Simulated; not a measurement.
# ZrSnPt, r2SCAN: a self-consistent calculation at fixed positions

Program: an electronic-structure code (development build), plane waves with its own PAW datasets. The cell is a known structure type with other elements put in, then strained and with its atoms displaced. It was generated, and needn't be a real material.

## Input

Lengths are in Å, energies in eV and positions fractional. Keys for the starting density, mixing and convergence are left out.

```yaml
crystal:
  lattice:
    - [-0.060916, 3.28244, 3.245544]
    - [3.248807, -0.016029, 3.200657]
    - [3.283762, 3.272509, -0.050984]
  atoms:
    - { symbol: Zr, position: [0.990078, 0.993445, 0.019526] }
    - { symbol: Sn, position: [0.280412, 0.250132, 0.219744] }
    - { symbol: Pt, position: [0.48709, 0.541259, 0.528757] }
kpoints:
  mp_grid: { grid: [5, 5, 5], shift: [0.5, 0.0, 0.5] }
magnetization:
  spin_polarized: false
scf:
  occupations: { method: fermi_dirac }
  lower_state_search: "off"
hamiltonian:
  pseudopotentials: { kind: paw }
  xc: r2scan
basis:
  ecutwfc: 500
```

## Result

- Free energy: -22771.1831 eV per cell, -7590.3944 eV per atom (its zero depends on the PAW datasets)
- Energy extrapolated to zero smearing: -22771.1645 eV per cell
- Valence electrons: 44
- k-points at the start of the run: 63
- Spin: not polarised

Electrons near each atom are the smooth valence density's integral over a sphere (radii in Å: Zr 1.40, Sn 1.40, Pt 1.40). The spheres may overlap, only waves up to 11 Å⁻¹ are summed, and the values aren't ionic charges.

| Atom | Electrons |
|---|---|
| Zr 1 | 9.88 |
| Sn 2 | 12.62 |
| Pt 3 | 16.94 |

Long-wave Fourier components of the smooth valence density, as the integral over the cell of the density times exp(-iG·r), in electrons:

| h k l | d, Å | Re | Im |
|---|---|---|---|
| 1 0 0 | 3.828 | -7.57 | -10.2 |
| 0 0 1 | 3.813 | -3.71 | -8.12 |
| 0 1 0 | 3.759 | -5.30 | -5.97 |
| 1 1 1 | 3.734 | -4.83 | 14.0 |
| 0 1 1 | 3.296 | 8.39 | -7.25 |
| 1 0 1 | 3.285 | 9.29 | -1.57 |
| 1 1 0 | 3.248 | 9.18 | 0.27 |
| 1 0 -1 | 2.348 | 17.9 | 0.54 |
| 1 -1 0 | 2.336 | 18.0 | 1.62 |
| 1 1 2 | 2.318 | 17.1 | -3.55 |
| 0 1 -1 | 2.312 | 18.2 | -1.15 |
| 2 1 1 | 2.307 | 17.8 | -3.19 |
| 1 2 1 | 2.280 | 16.5 | -4.47 |
| 1 -1 -1 | 2.004 | -0.38 | 2.09 |

This state isn't known to be the ground state.
